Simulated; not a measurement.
# CdSr, r2SCAN: a self-consistent calculation at fixed positions

Program: an electronic-structure code (development build), plane waves with its own PAW datasets. The cell is a known structure type with other elements put in, then strained and with its atoms displaced. It was generated, and needn't be a real material.

## Input

Lengths are in Å, energies in eV and positions fractional. Keys for the starting density, mixing and convergence are left out.

```yaml
crystal:
  lattice:
    - [3.77181, -0.036509, 0.005432]
    - [-0.036509, 3.743279, -0.007667]
    - [0.005432, -0.007667, 3.791938]
  atoms:
    - { symbol: Cd, position: [0.959098, 0.962751, 0.108904] }
    - { symbol: Sr, position: [0.515904, 0.543528, 0.51111] }
kpoints:
  mp_grid: { grid: [5, 5, 5], shift: [0.5, 0.0, 0.0] }
magnetization:
  spin_polarized: false
scf:
  occupations: { method: fermi_dirac }
  lower_state_search: "off"
hamiltonian:
  pseudopotentials: { kind: paw }
  xc: r2scan
basis:
  ecutwfc: 500
```

## Result

- Free energy: -11823.1424 eV per cell, -5911.5712 eV per atom (its zero depends on the PAW datasets)
- Energy extrapolated to zero smearing: -11823.1262 eV per cell
- Valence electrons: 30
- k-points at the start of the run: 63
- Spin: not polarised

Electrons near each atom are the smooth valence density's integral over a sphere (radii in Å: Cd 1.40, Sr 1.40). The spheres may overlap, only waves up to 11 Å⁻¹ are summed, and the values aren't ionic charges.

| Atom | Electrons |
|---|---|
| Cd 1 | 18.90 |
| Sr 2 | 8.17 |

Long-wave Fourier components of the smooth valence density, as its integral over the cell times exp(-iG·r), in electrons:

| h k l | d, Å | Re | Im |
|---|---|---|---|
| 0 0 1 | 3.792 | 6.11 | -9.36 |
| 1 0 0 | 3.771 | 9.11 | 4.50 |
| 0 1 0 | 3.743 | 9.34 | 5.13 |
| 1 -1 0 | 2.683 | 16.3 | 0.97 |
| 1 0 1 | 2.678 | 15.1 | -5.79 |
| 1 0 -1 | 2.670 | 11.2 | 9.86 |
| 0 1 -1 | 2.669 | 11.3 | 9.00 |
| 0 1 1 | 2.658 | 14.8 | -6.66 |
| 1 1 0 | 2.631 | 14.3 | 4.35 |
| 1 -1 1 | 2.195 | 5.10 | -6.57 |
| 1 -1 -1 | 2.185 | 4.87 | 5.89 |
| 1 1 -1 | 2.163 | 1.09 | 10.1 |
| 1 1 1 | 2.161 | 7.26 | -0.70 |
| 0 0 2 | 1.896 | 3.67 | -8.72 |

This state isn't known to be the ground state.
